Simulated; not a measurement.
# V4I2La4H4Se2, PBE +U: a self-consistent calculation at fixed positions

Program: an electronic-structure code (development build), plane waves with its own PAW datasets. The cell is a stack of two films. It was generated, and needn't be a real material.

## Input

Lengths are in Å, energies in eV and positions fractional. Keys for the starting density, mixing and convergence are left out.

```yaml
crystal:
  lattice:
    - [4.298125, 0.001099, 0.124346]
    - [-2.14811, 3.571284, -0.083406]
    - [0.738636, -0.145643, 27.224723]
  atoms:
    - { symbol: V, position: [0.106022, 0.705449, 0.308139], spin: 2.0 }
    - { symbol: V, position: [0.852222, 0.121361, 0.688242], spin: 2.0 }
    - { symbol: V, position: [0.146047, 0.707264, 0.660793], spin: 2.0 }
    - { symbol: V, position: [0.883738, 0.021996, 0.287742], spin: 2.0 }
    - { symbol: I, position: [0.734227, 0.918186, 0.476976] }
    - { symbol: I, position: [0.140597, 0.691706, 0.126717] }
    - { symbol: La, position: [0.377271, 0.227588, 0.400226] }
    - { symbol: La, position: [0.440829, 0.297591, 0.032702] }
    - { symbol: La, position: [0.502293, 0.317728, 0.57364] }
    - { symbol: La, position: [0.374079, 0.23921, 0.224212] }
    - { symbol: H, position: [0.478751, 0.542724, 0.829108] }
    - { symbol: H, position: [0.107097, 0.758085, 0.958174] }
    - { symbol: H, position: [0.20264, 0.876377, 0.763297] }
    - { symbol: H, position: [0.809018, 0.154165, 0.889067] }
    - { symbol: Se, position: [0.844421, 0.134027, 0.798532] }
    - { symbol: Se, position: [0.509922, 0.503413, 0.936945] }
kpoints:
  mp_grid: { grid: [5, 5, 1], shift: [0.0, 0.5, 0.0] }
magnetization:
  spin_polarized: true
scf:
  occupations: { method: fermi_dirac }
hamiltonian:
  pseudopotentials: { kind: paw }
  xc: pbe
  hubbard:
    projectors: all-electron-ortho-atomic
    sites: [{ species: V, l: d, u_eff: 4.28 }]
basis:
  ecutwfc: 420
```

## Result

- Free energy: -62657.6993 eV per cell, -3916.1062 eV per atom (its zero depends on the PAW datasets)
- Energy extrapolated to zero smearing: -62657.5373 eV per cell
- Valence electrons: 166
- k-points at the start of the run: 13
- Spin: collinear
- Total spin moment of the cell: about 0.4 μB

Electrons near each atom are the smooth valence density's integral over a sphere (radii in Å: V 1.40, I 1.40, La 1.40, H 0.66, Se 1.40). The spheres may overlap, only waves up to 11 Å⁻¹ are summed, and the values aren't ionic charges. The spin moments are the program's own, from other spheres that don't overlap.

| Atom | Electrons | Spin moment, μB |
|---|---|---|
| V 1 | 12.35 | -2.22 |
| V 2 | 12.01 | -2.54 |
| V 3 | 12.10 | 2.49 |
| V 4 | 12.65 | 2.33 |
| I 5 | 15.17 | 0.00 |
| I 6 | 15.12 | 0.00 |
| La 7 | 8.21 | -0.04 |
| La 8 | 8.21 | -0.05 |
| La 9 | 8.15 | 0.04 |
| La 10 | 8.39 | 0.16 |
| H 11 | 0.42 | 0.01 |
| H 12 | 0.47 | 0.00 |
| H 13 | 0.45 | 0.07 |
| H 14 | 0.42 | -0.02 |
| Se 15 | 14.56 | 0.01 |
| Se 16 | 14.77 | 0.01 |

Long-wave Fourier components of the smooth valence density, as its integral over the cell times exp(-iG·r), in electrons:

| h k l | d, Å | Re | Im |
|---|---|---|---|
| 0 0 1 | 27.191 | -8.66 | -6.53 |
| 0 0 2 | 13.595 | -13.1 | -1.01 |
| 0 0 3 | 9.063 | 13.7 | 2.66 |
| 0 0 4 | 6.798 | 6.90 | 5.10 |
| 0 0 5 | 5.438 | -24.1 | -6.95 |
| 0 0 6 | 4.532 | 11.4 | 41.7 |
| 0 0 7 | 3.884 | -4.18 | 17.5 |
| 1 0 0 | 3.681 | 9.58 | 3.86 |
| 1 -1 0 | 3.678 | 2.98 | 8.06 |
| 1 -1 1 | 3.671 | -17.7 | -12.0 |
| 1 0 1 | 3.669 | -30.2 | -14.8 |
| 1 0 -1 | 3.628 | 10.8 | -9.23 |
| 1 -1 -1 | 3.619 | 23.9 | -5.19 |
| 1 -1 2 | 3.600 | 9.52 | 13.3 |

This state isn't known to be the ground state.
